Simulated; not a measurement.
# CuEr, PBEsol: a self-consistent calculation at fixed positions

Program: an electronic-structure code (development build), plane waves with its own PAW datasets. The cell matches entry 1524171 of the Crystallography Open Database, at 1.005 times its volume per atom.

## Input

Lengths are in Å, energies in eV and positions fractional. Keys for the starting density, mixing and convergence are left out.

```yaml
crystal:
  lattice:
    - [3.434699, 0.0, 0.0]
    - [0.0, 3.434699, 0.0]
    - [0.0, 0.0, 3.434699]
  atoms:
    - { symbol: Cu, position: [0.0, 0.0, 0.0] }
    - { symbol: Er, position: [0.5, 0.5, 0.5] }
kpoints:
  mp_grid: { grid: [5, 5, 5], shift: [0.0, 0.0, 0.0] }
magnetization:
  spin_polarized: false
scf:
  occupations: { method: fermi_dirac, width: 0.0419 }
  lower_state_search: "off"
hamiltonian:
  pseudopotentials: { kind: paw }
  xc: pbesol
basis:
  ecutwfc: 420
```

## Result

- Free energy: -18561.3792 eV per cell, -9280.6896 eV per atom (its zero depends on the PAW datasets)
- Energy extrapolated to zero smearing: -18561.2933 eV per cell
- Valence electrons: 41
- k-points at the start of the run: 10
- Spin: not polarised

Electrons near each atom are the smooth valence density's integral over a sphere (radii in Å: Cu 1.40, Er 1.40). The spheres may overlap, only waves up to 11 Å⁻¹ are summed, and the values aren't ionic charges.

| Atom | Electrons |
|---|---|
| Cu 1 | 18.49 |
| Er 2 | 20.04 |

Long-wave Fourier components of the smooth valence density, as its integral over the cell times exp(-iG·r), in electrons:

| h k l | d, Å | Re | Im |
|---|---|---|---|
| 0 0 1 | 3.435 | -0.32 | 0.00 |
| 0 1 0 | 3.435 | -0.32 | 0.00 |
| 1 0 0 | 3.435 | -0.32 | 0.00 |
| 0 1 1 | 2.429 | 25.4 | 0.00 |
| 0 1 -1 | 2.429 | 25.4 | 0.00 |
| 1 0 1 | 2.429 | 25.4 | 0.00 |
| 1 0 -1 | 2.429 | 25.4 | 0.00 |
| 1 1 0 | 2.429 | 25.4 | 0.00 |
| 1 -1 0 | 2.429 | 25.4 | 0.00 |
| 1 1 1 | 1.983 | 0.99 | 0.00 |
| 1 1 -1 | 1.983 | 0.99 | 0.00 |
| 1 -1 1 | 1.983 | 0.99 | 0.00 |
| 1 -1 -1 | 1.983 | 0.99 | 0.00 |
| 0 0 2 | 1.717 | 18.3 | 0.00 |

This state isn't known to be the ground state.
